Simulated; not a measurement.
# PMg2EuCl3, r2SCAN: a self-consistent calculation at fixed positions

Program: an electronic-structure code (development build), plane waves with its own PAW datasets. The cell is a crystal's, with a point defect. It was generated, and needn't be a real material.

## Input

Lengths are in Å, energies in eV and positions fractional. Keys for the starting density, mixing and convergence are left out.

```yaml
crystal:
  lattice:
    - [5.793781, 0.012157, -0.105805]
    - [0.012157, 5.808091, -0.131643]
    - [-0.105805, -0.131643, 5.584313]
  atoms:
    - { symbol: P, position: [0.987937, 0.998735, 0.990723] }
    - { symbol: Mg, position: [0.504906, 0.012248, 0.99375] }
    - { symbol: Mg, position: [0.012839, 0.500884, 0.995598] }
    - { symbol: Eu, position: [0.000238, 0.006593, 0.501671] }
    - { symbol: Cl, position: [0.018881, 0.50644, 0.510623] }
    - { symbol: Cl, position: [0.497714, 0.014929, 0.492274] }
    - { symbol: Cl, position: [0.511545, 0.505804, 0.011509] }
kpoints:
  mp_grid: { grid: [3, 3, 3], shift: [0.5, 0.0, 0.0] }
magnetization:
  spin_polarized: false
scf:
  occupations: { method: fermi_dirac }
  lower_state_search: standard
hamiltonian:
  pseudopotentials: { kind: paw }
  xc: r2scan
basis:
  ecutwfc: 500
```

## Result

- Free energy: -16646.6866 eV per cell, -2378.0981 eV per atom (its zero depends on the PAW datasets)
- Energy extrapolated to zero smearing: -16646.6149 eV per cell
- Valence electrons: 63
- k-points at the start of the run: 14
- Spin: not polarised

Electrons near each atom are the smooth valence density's integral over a sphere (radii in Å: P 1.39, Mg 1.40, Eu 1.40, Cl 1.28). The spheres may overlap, only waves up to 11 Å⁻¹ are summed, and the values aren't ionic charges.

| Atom | Electrons |
|---|---|
| P 1 | 4.51 |
| Mg 2 | 8.58 |
| Mg 3 | 8.59 |
| Eu 4 | 14.75 |
| Cl 5 | 6.25 |
| Cl 6 | 6.25 |
| Cl 7 | 6.19 |

Long-wave Fourier components of the smooth valence density, as its integral over the cell times exp(-iG·r), in electrons:

| h k l | d, Å | Re | Im |
|---|---|---|---|
| 0 1 0 | 5.803 | 12.1 | -1.26 |
| 1 0 0 | 5.791 | 12.1 | -0.48 |
| 0 0 1 | 5.577 | 1.49 | 0.65 |
| 0 1 -1 | 4.117 | -13.8 | 0.21 |
| 1 1 0 | 4.105 | -5.15 | 1.90 |
| 1 0 -1 | 4.093 | -13.8 | -0.27 |
| 1 -1 0 | 4.093 | -5.20 | 0.61 |
| 1 0 1 | 3.945 | -13.4 | 1.95 |
| 0 1 1 | 3.932 | -13.4 | 0.55 |
| 1 1 -1 | 3.403 | -10.5 | 1.29 |
| 1 -1 1 | 3.310 | -10.9 | -0.68 |
| 1 -1 -1 | 3.290 | -10.8 | 0.54 |
| 1 1 1 | 3.217 | -11.1 | 0.10 |
| 0 2 0 | 2.902 | 34.9 | -3.04 |

This state isn't known to be the ground state.
